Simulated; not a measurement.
# Zr3Co3P3, PBE: a self-consistent calculation at fixed positions

Program: an electronic-structure code (development build), plane waves with its own PAW datasets. The cell is a known structure type with other elements put in, then strained and with its atoms displaced. It was generated, and needn't be a real material.

## Input

Lengths are in Å, energies in eV and positions fractional. Keys for the starting density, mixing and convergence are left out.

```yaml
crystal:
  lattice:
    - [6.638038, 0.013384, 0.167128]
    - [-3.307428, 5.599635, -0.01043]
    - [0.08367, 0.042277, 3.4236]
  atoms:
    - { symbol: Zr, position: [0.608787, 0.004399, 0.480307] }
    - { symbol: Zr, position: [0.397374, 0.385655, 0.485394] }
    - { symbol: Zr, position: [0.997503, 0.60573, 0.48981] }
    - { symbol: Co, position: [0.008854, 0.020546, 0.525059] }
    - { symbol: P, position: [0.280554, 0.984613, 0.905066] }
    - { symbol: P, position: [0.756861, 0.736676, 0.996265] }
    - { symbol: P, position: [0.974856, 0.248631, 0.943408] }
    - { symbol: Co, position: [0.318863, 0.662813, 0.986489] }
    - { symbol: Co, position: [0.688817, 0.342868, 0.945038] }
kpoints:
  mp_grid: { grid: [3, 3, 5], shift: [0.5, 0.0, 0.5] }
magnetization:
  spin_polarized: false
scf:
  occupations: { method: fermi_dirac }
  lower_state_search: "off"
hamiltonian:
  pseudopotentials: { kind: paw }
  xc: pbe
basis:
  ecutwfc: 420
```

## Result

- Free energy: -30203.0746 eV per cell, -3355.8972 eV per atom (its zero depends on the PAW datasets)
- Energy extrapolated to zero smearing: -30202.9735 eV per cell
- Valence electrons: 102
- k-points at the start of the run: 23
- Spin: not polarised

Electrons near each atom are the smooth valence density's integral over a sphere (radii in Å: Zr 1.40, Co 1.39, P 1.39). The spheres may overlap, only waves up to 11 Å⁻¹ are summed, and the values aren't ionic charges.

| Atom | Electrons |
|---|---|
| Zr 1 | 10.36 |
| Zr 2 | 10.22 |
| Zr 3 | 10.39 |
| Co 4 | 17.38 |
| P 5 | 4.98 |
| P 6 | 4.81 |
| P 7 | 5.07 |
| Co 8 | 17.13 |
| Co 9 | 17.38 |

Long-wave Fourier components of the smooth valence density, as the integral over the cell of the density times exp(-iG·r), in electrons:

| h k l | d, Å | Re | Im |
|---|---|---|---|
| 1 0 0 | 5.716 | 0.79 | 0.54 |
| 1 -1 0 | 5.700 | -5.44 | -0.02 |
| 0 1 0 | 5.605 | -2.99 | -2.02 |
| 0 0 1 | 3.420 | -1.44 | 8.13 |
| 2 -1 0 | 3.316 | 28.1 | -9.62 |
| 1 1 0 | 3.260 | 28.3 | 6.72 |
| 1 -2 0 | 3.251 | 27.6 | 13.5 |
| 1 0 1 | 3.009 | -19.3 | 1.62 |
| 1 -1 1 | 2.972 | -18.7 | -0.74 |
| 0 1 1 | 2.953 | -17.6 | 3.13 |
| 1 -1 -1 | 2.895 | -24.5 | 1.36 |
| 0 1 -1 | 2.887 | -24.0 | 3.01 |
| 1 0 -1 | 2.865 | -15.3 | -0.36 |
| 2 0 0 | 2.858 | 2.00 | 0.78 |

This state isn't known to be the ground state. Spin polarisation was switched off, and a magnetic state may lie much lower.
